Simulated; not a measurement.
# Li2Hg2, PBE: a self-consistent calculation at fixed positions

Program: an electronic-structure code (development build), plane waves with its own PAW datasets. The cell is a known structure type with other elements put in, then strained and with its atoms displaced. It was generated, and needn't be a real material.

## Input

Lengths are in Å, energies in eV and positions fractional. Keys for the starting density, mixing and convergence are left out.

```yaml
crystal:
  lattice:
    - [-0.013772, 3.209693, 3.167723]
    - [3.335732, -0.012967, 3.166918]
    - [3.41792, 3.291076, -0.095154]
  atoms:
    - { symbol: Li, position: [0.125678, 0.129539, 0.101342] }
    - { symbol: Li, position: [0.877599, 0.859404, 0.886474] }
    - { symbol: Hg, position: [0.368395, 0.377816, 0.388092] }
    - { symbol: Hg, position: [0.616445, 0.606949, 0.62574] }
kpoints:
  mp_grid: { grid: [5, 5, 5], shift: [0.0, 0.5, 0.0] }
magnetization:
  spin_polarized: false
scf:
  occupations: { method: fermi_dirac }
  lower_state_search: "off"
hamiltonian:
  pseudopotentials: { kind: paw }
  xc: pbe
basis:
  ecutwfc: 420
```

## Result

- Free energy: -28037.3926 eV per cell, -7009.3481 eV per atom (its zero depends on the PAW datasets)
- Energy extrapolated to zero smearing: -28037.3717 eV per cell
- Valence electrons: 46
- k-points at the start of the run: 63
- Spin: not polarised

Electrons near each atom are the smooth valence density's integral over a sphere (radii in Å: Li 1.40, Hg 1.40). The spheres may overlap, only waves up to 11 Å⁻¹ are summed, and the values aren't ionic charges.

| Atom | Electrons |
|---|---|
| Li 1 | 2.67 |
| Li 2 | 2.67 |
| Hg 3 | 18.69 |
| Hg 4 | 18.69 |

Long-wave Fourier components of the smooth valence density, as its integral over the cell times exp(-iG·r), in electrons:

| h k l | d, Å | Re | Im |
|---|---|---|---|
| 0 0 1 | 3.890 | -18.6 | 1.08 |
| 0 1 0 | 3.766 | -19.3 | -0.96 |
| 1 0 0 | 3.763 | -17.8 | -1.03 |
| 1 1 1 | 3.741 | 15.4 | 0.78 |
| 0 1 1 | 3.382 | 3.02 | 0.03 |
| 1 0 1 | 3.255 | 1.65 | 0.02 |
| 1 1 0 | 3.213 | 1.66 | 0.17 |
| 1 1 2 | 2.369 | -22.5 | -0.48 |
| 1 0 -1 | 2.363 | 22.6 | 1.62 |
| 1 -1 0 | 2.322 | 22.2 | -0.15 |
| 0 1 -1 | 2.320 | 22.1 | 1.73 |
| 1 2 1 | 2.297 | -21.6 | -2.16 |
| 2 1 1 | 2.255 | -21.3 | -1.98 |
| 0 1 2 | 2.057 | 7.87 | -0.58 |

This state isn't known to be the ground state.
